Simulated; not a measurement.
# Br8Pa2, a composed functional: a self-consistent calculation at fixed positions

Program: an electronic-structure code (development build), plane waves with its own PAW datasets. The cell is disordered. It was generated, and needn't be a real material.

## Input

Lengths are in Å, energies in eV and positions fractional. Keys for the starting density, mixing and convergence are left out.

```yaml
crystal:
  lattice:
    - [6.44402, -0.703835, 0.868443]
    - [0.516112, 7.451138, -0.952272]
    - [-0.735158, -0.39276, 6.903114]
  atoms:
    - { symbol: Br, position: [0.722073, 0.723719, 0.486412] }
    - { symbol: Br, position: [0.495652, 0.519924, 0.140086] }
    - { symbol: Br, position: [0.527043, 0.128889, 0.961521] }
    - { symbol: Br, position: [0.104472, 0.706962, 0.238532] }
    - { symbol: Br, position: [0.117765, 0.262813, 0.67049] }
    - { symbol: Br, position: [0.461356, 0.972767, 0.324905] }
    - { symbol: Br, position: [0.556194, 0.353912, 0.52749] }
    - { symbol: Br, position: [0.737024, 0.781005, 0.93615] }
    - { symbol: Pa, position: [0.020366, 0.221623, 0.165177] }
    - { symbol: Pa, position: [0.240803, 0.734848, 0.736561] }
kpoints:
  mp_grid: { grid: [3, 3, 3], shift: [0.0, 0.5, 0.0] }
magnetization:
  spin_polarized: false
scf:
  occupations: { method: fermi_dirac }
  lower_state_search: "off"
hamiltonian:
  pseudopotentials: { kind: paw }
  xc:
    exchange: { pbe: { weight: 1.0, kappa: 0.524, mu: 0.1775 } }
    correlation: pbe
basis:
  ecutwfc: 420
```

## Result

- Free energy: -49147.5864 eV per cell, -4914.7586 eV per atom (its zero depends on the PAW datasets)
- Energy extrapolated to zero smearing: -49147.0775 eV per cell
- Valence electrons: 82
- k-points at the start of the run: 14
- Spin: not polarised

Electrons near each atom are the smooth valence density's integral over a sphere (radii in Å: Br 1.40, Pa 1.40). The spheres may overlap, only waves up to 11 Å⁻¹ are summed, and the values aren't ionic charges.

| Atom | Electrons |
|---|---|
| Br 1 | 5.95 |
| Br 2 | 5.96 |
| Br 3 | 5.97 |
| Br 4 | 5.97 |
| Br 5 | 5.96 |
| Br 6 | 5.95 |
| Br 7 | 5.92 |
| Br 8 | 5.95 |
| Pa 9 | 9.46 |
| Pa 10 | 9.44 |

Long-wave Fourier components of the smooth valence density, as its integral over the cell times exp(-iG·r), in electrons:

| h k l | d, Å | Re | Im |
|---|---|---|---|
| 0 1 0 | 7.385 | -0.64 | 4.43 |
| 0 0 1 | 6.826 | 2.39 | -4.85 |
| 1 0 0 | 6.528 | -5.16 | -5.47 |
| 0 1 -1 | 5.558 | 8.92 | -1.29 |
| 1 -1 0 | 5.018 | 0.69 | 3.04 |
| 1 0 1 | 4.775 | 5.69 | -0.32 |
| 1 1 0 | 4.773 | -1.20 | -2.35 |
| 1 0 -1 | 4.663 | -1.71 | 1.71 |
| 0 1 1 | 4.602 | -0.82 | -2.68 |
| 1 -1 1 | 4.357 | 0.83 | 3.02 |
| 1 1 -1 | 4.118 | 3.92 | 0.58 |
| 1 -1 -1 | 3.789 | -1.03 | 6.03 |
| 1 1 1 | 3.734 | -3.64 | 2.65 |
| 0 2 0 | 3.692 | -20.2 | -4.26 |

This state isn't known to be the ground state.
